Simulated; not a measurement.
# Ti2La2N2, r2SCAN: a self-consistent calculation at fixed positions

Program: an electronic-structure code (development build), plane waves with its own PAW datasets. The cell is a known structure type with other elements put in, then strained and with its atoms displaced. It was generated, and needn't be a real material.

## Input

Lengths are in Å, energies in eV and positions fractional. Keys for the starting density, mixing and convergence are left out.

```yaml
crystal:
  lattice:
    - [3.484537, -0.032958, 4.9e-05]
    - [-0.032958, 3.445795, 0.007017]
    - [0.000125, 0.017765, 8.847009]
  atoms:
    - { symbol: Ti, position: [0.006551, 0.50339, 0.902615] }
    - { symbol: Ti, position: [0.462712, 0.008227, 0.112176] }
    - { symbol: La, position: [0.993567, 0.47546, 0.33356] }
    - { symbol: La, position: [0.486495, 0.019685, 0.65575] }
    - { symbol: "N", position: [0.004083, 0.482475, 0.623203] }
    - { symbol: "N", position: [0.51285, 0.022292, 0.382379] }
kpoints:
  mp_grid: { grid: [5, 5, 2], shift: [0.0, 0.0, 0.5] }
magnetization:
  spin_polarized: false
scf:
  occupations: { method: fermi_dirac, width: 0.0107 }
  lower_state_search: "off"
hamiltonian:
  pseudopotentials: { kind: paw }
  xc: r2scan
basis:
  ecutwfc: 500
```

## Result

- Free energy: -18310.7070 eV per cell, -3051.7845 eV per atom (its zero depends on the PAW datasets)
- Energy extrapolated to zero smearing: -18310.7062 eV per cell
- Valence electrons: 56
- k-points at the start of the run: 25
- Spin: not polarised

Electrons near each atom are the smooth valence density's integral over a sphere (radii in Å: Ti 1.40, La 1.40, N 1.02). The spheres may overlap, only waves up to 11 Å⁻¹ are summed, and the values aren't ionic charges.

| Atom | Electrons |
|---|---|
| Ti 1 | 10.58 |
| Ti 2 | 10.67 |
| La 3 | 8.49 |
| La 4 | 8.48 |
| N 5 | 4.89 |
| N 6 | 4.91 |

Long-wave Fourier components of the smooth valence density, as its integral over the cell times exp(-iG·r), in electrons:

| h k l | d, Å | Re | Im |
|---|---|---|---|
| 0 0 1 | 8.847 | 0.44 | -1.04 |
| 0 0 2 | 4.423 | -0.47 | -0.90 |
| 1 0 0 | 3.484 | 0.22 | -2.23 |
| 0 1 0 | 3.445 | 0.02 | -2.63 |
| 1 0 1 | 3.242 | 0.72 | 4.83 |
| 1 0 -1 | 3.242 | 1.11 | -8.15 |
| 0 1 1 | 3.215 | -1.31 | -5.46 |
| 0 1 -1 | 3.206 | -0.23 | 7.83 |
| 0 0 3 | 2.949 | 6.89 | 1.34 |
| 1 0 2 | 2.737 | -1.41 | 12.0 |
| 1 0 -2 | 2.737 | 2.60 | -12.5 |
| 0 1 2 | 2.724 | -0.88 | -12.0 |
| 0 1 -2 | 2.713 | -0.28 | 12.6 |
| 1 -1 0 | 2.473 | -23.0 | -1.62 |

This state isn't known to be the ground state.
